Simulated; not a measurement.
# F, PBE: a self-consistent calculation at fixed positions

Program: an electronic-structure code (development build), plane waves with its own PAW datasets. The system is an isolated atom, molecule or cluster in a periodic box.

## Input

Lengths are in Å, energies in eV and positions fractional. Keys for the starting density, mixing and convergence are left out.

```yaml
crystal:
  lattice:
    - [8.833991, 0.0, 0.0]
    - [0.0, 8.294921, 0.0]
    - [0.0, 0.0, 8.225202]
  atoms:
    - { symbol: F, position: [0.859545, 0.700333, 0.072208] }
kpoints:
  mp_grid: { grid: [1, 1, 1], shift: [0.0, 0.0, 0.0] }
magnetization:
  spin_polarized: false
scf:
  occupations: { method: fermi_dirac }
  lower_state_search: "off"
hamiltonian:
  pseudopotentials: { kind: paw }
  xc: pbe
basis:
  ecutwfc: 420
```

## Result

- Free energy: -804.0300 eV per cell, -804.0300 eV per atom (its zero depends on the PAW datasets)
- Energy extrapolated to zero smearing: -803.8948 eV per cell
- Valence electrons: 7
- k-points at the start of the run: 1
- Spin: not polarised

Electrons near each atom are the smooth valence density's integral over a sphere (radii in Å: F 0.96). The spheres may overlap, only waves up to 11 Å⁻¹ are summed, and the values aren't ionic charges.

| Atom | Electrons |
|---|---|
| F 1 | 6.24 |

Long-wave Fourier components of the smooth valence density, as its integral over the cell times exp(-iG·r), in electrons:

| h k l | d, Å | Re | Im |
|---|---|---|---|
| 1 0 0 | 8.834 | 4.29 | 5.22 |
| 0 1 0 | 8.295 | -2.06 | 6.40 |
| 0 0 1 | 8.225 | 6.04 | -2.94 |
| 1 1 0 | 6.047 | -6.04 | 2.39 |
| 1 -1 0 | 6.047 | 3.51 | -5.47 |
| 1 0 1 | 6.020 | 5.90 | 2.70 |
| 1 0 -1 | 6.020 | 1.51 | 6.31 |
| 0 1 1 | 5.841 | 0.91 | 6.39 |
| 0 1 -1 | 5.841 | -4.48 | 4.66 |
| 1 1 1 | 4.872 | -4.21 | 4.61 |
| 1 1 -1 | 4.872 | -6.22 | -0.48 |
| 1 -1 1 | 4.872 | 0.73 | -6.20 |
| 1 -1 -1 | 4.872 | 5.33 | -3.24 |
| 2 0 0 | 4.417 | -1.18 | 5.98 |

This state isn't known to be the ground state.
